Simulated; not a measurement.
# Pd6Cm2, PBE: a self-consistent calculation at fixed positions

Program: an electronic-structure code (development build), plane waves with its own PAW datasets. The cell is strained, with displaced atoms. It was generated, and needn't be a real material.

## Input

Lengths are in Å, energies in eV and positions fractional. Keys for the starting density, mixing and convergence are left out.

```yaml
crystal:
  lattice:
    - [4.284532, 0.001388, -4.289491]
    - [-0.000822, 4.289031, -0.00221]
    - [4.273621, -0.003032, 4.27858]
  atoms:
    - { symbol: Pd, position: [0.187486, 0.514768, 0.714567] }
    - { symbol: Pd, position: [0.740289, 0.481613, 0.291684] }
    - { symbol: Pd, position: [0.012241, 0.946852, 0.523834] }
    - { symbol: Pd, position: [0.510027, 0.059199, 0.008636] }
    - { symbol: Pd, position: [0.226797, 0.515618, 0.259544] }
    - { symbol: Pd, position: [0.714804, 0.491881, 0.770218] }
    - { symbol: Cm, position: [0.024626, 0.102533, 0.014849] }
    - { symbol: Cm, position: [0.523013, 0.949952, 0.528534] }
kpoints:
  mp_grid: { grid: [3, 4, 3], shift: [0.5, 0.5, 0.0] }
magnetization:
  spin_polarized: false
scf:
  occupations: { method: fermi_dirac }
  lower_state_search: "off"
hamiltonian:
  pseudopotentials: { kind: paw }
  xc: pbe
basis:
  ecutwfc: 420
```

## Result

- Free energy: -74220.3012 eV per cell, -9277.5376 eV per atom (its zero depends on the PAW datasets)
- Energy extrapolated to zero smearing: -74219.5105 eV per cell
- Valence electrons: 144
- k-points at the start of the run: 18
- Spin: not polarised

Electrons near each atom are the smooth valence density's integral over a sphere (radii in Å: Pd 1.40, Cm 1.40). The spheres may overlap, only waves up to 11 Å⁻¹ are summed, and the values aren't ionic charges.

| Atom | Electrons |
|---|---|
| Pd 1 | 17.33 |
| Pd 2 | 17.19 |
| Pd 3 | 17.31 |
| Pd 4 | 17.17 |
| Pd 5 | 17.23 |
| Pd 6 | 17.25 |
| Cm 7 | 15.56 |
| Cm 8 | 15.53 |

Long-wave Fourier components of the smooth valence density, as its integral over the cell times exp(-iG·r), in electrons:

| h k l | d, Å | Re | Im |
|---|---|---|---|
| 1 0 0 | 6.063 | 3.92 | 0.60 |
| 0 0 1 | 6.047 | -6.28 | 2.86 |
| 0 1 0 | 4.289 | -8.01 | -3.92 |
| 1 0 -1 | 4.284 | -3.50 | -0.45 |
| 1 0 1 | 4.279 | -6.68 | 0.52 |
| 1 1 0 | 3.502 | -1.10 | -0.97 |
| 1 -1 0 | 3.501 | -8.30 | -0.67 |
| 0 1 -1 | 3.500 | 6.52 | -21.1 |
| 0 1 1 | 3.497 | 0.88 | -16.8 |
| 1 1 -1 | 3.033 | -5.34 | -3.19 |
| 2 0 0 | 3.031 | 0.01 | -27.2 |
| 1 -1 1 | 3.030 | -1.40 | -0.05 |
| 1 -1 -1 | 3.030 | -4.50 | 0.08 |
| 1 1 1 | 3.029 | -4.77 | -6.65 |

This state isn't known to be the ground state.
